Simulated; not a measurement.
# Au2I, a composed functional: a self-consistent calculation at fixed positions

Program: an electronic-structure code (development build), plane waves with its own PAW datasets. The cell is a known structure type with other elements put in, then strained and with its atoms displaced. It was generated, and needn't be a real material.

## Input

Lengths are in Å, energies in eV and positions fractional. Keys for the starting density, mixing and convergence are left out.

```yaml
crystal:
  lattice:
    - [4.234688, -0.033413, -0.171744]
    - [-2.14628, 3.758778, 0.134604]
    - [-0.184748, 0.060532, 4.574597]
  atoms:
    - { symbol: Au, position: [0.34877, 0.688438, 0.474501] }
    - { symbol: Au, position: [0.655252, 0.339678, 0.488983] }
    - { symbol: I, position: [0.96005, 0.967339, 0.996814] }
kpoints:
  mp_grid: { grid: [5, 5, 4], shift: [0.0, 0.0, 0.5] }
magnetization:
  spin_polarized: false
scf:
  occupations: { method: cold, width: 0.0541 }
  lower_state_search: "off"
hamiltonian:
  pseudopotentials: { kind: paw }
  xc: { exchange: rpw86, correlation: lyp }
basis:
  ecutwfc: 420
```

## Result

- Free energy: -33988.2664 eV per cell, -11329.4221 eV per atom (its zero depends on the PAW datasets)
- Energy extrapolated to zero smearing: -33988.2668 eV per cell
- Valence electrons: 55
- k-points at the start of the run: 50
- Spin: not polarised

Electrons near each atom are the smooth valence density's integral over a sphere (radii in Å: Au 1.40, I 1.40). The spheres may overlap, only waves up to 11 Å⁻¹ are summed, and the values aren't ionic charges.

| Atom | Electrons |
|---|---|
| Au 1 | 18.06 |
| Au 2 | 18.07 |
| I 3 | 15.01 |

Long-wave Fourier components of the smooth valence density, as its integral over the cell times exp(-iG·r), in electrons:

| h k l | d, Å | Re | Im |
|---|---|---|---|
| 0 0 1 | 4.562 | -16.9 | -3.19 |
| 0 1 0 | 3.741 | -0.95 | 3.52 |
| 1 -1 0 | 3.701 | -1.04 | -0.44 |
| 1 0 0 | 3.656 | -4.21 | 3.09 |
| 1 -1 -1 | 2.998 | 20.1 | -0.13 |
| 1 0 -1 | 2.936 | 23.5 | 0.49 |
| 0 1 1 | 2.929 | 21.0 | 2.50 |
| 0 1 -1 | 2.857 | 18.7 | -0.10 |
| 1 0 1 | 2.776 | 20.7 | 3.72 |
| 1 -1 1 | 2.764 | 20.2 | 2.71 |
| 0 0 2 | 2.281 | 24.4 | 4.21 |
| 1 -2 0 | 2.161 | 22.9 | 1.50 |
| 1 1 0 | 2.134 | 21.8 | 1.51 |
| 2 -1 0 | 2.112 | 22.0 | 3.00 |

This state isn't known to be the ground state.
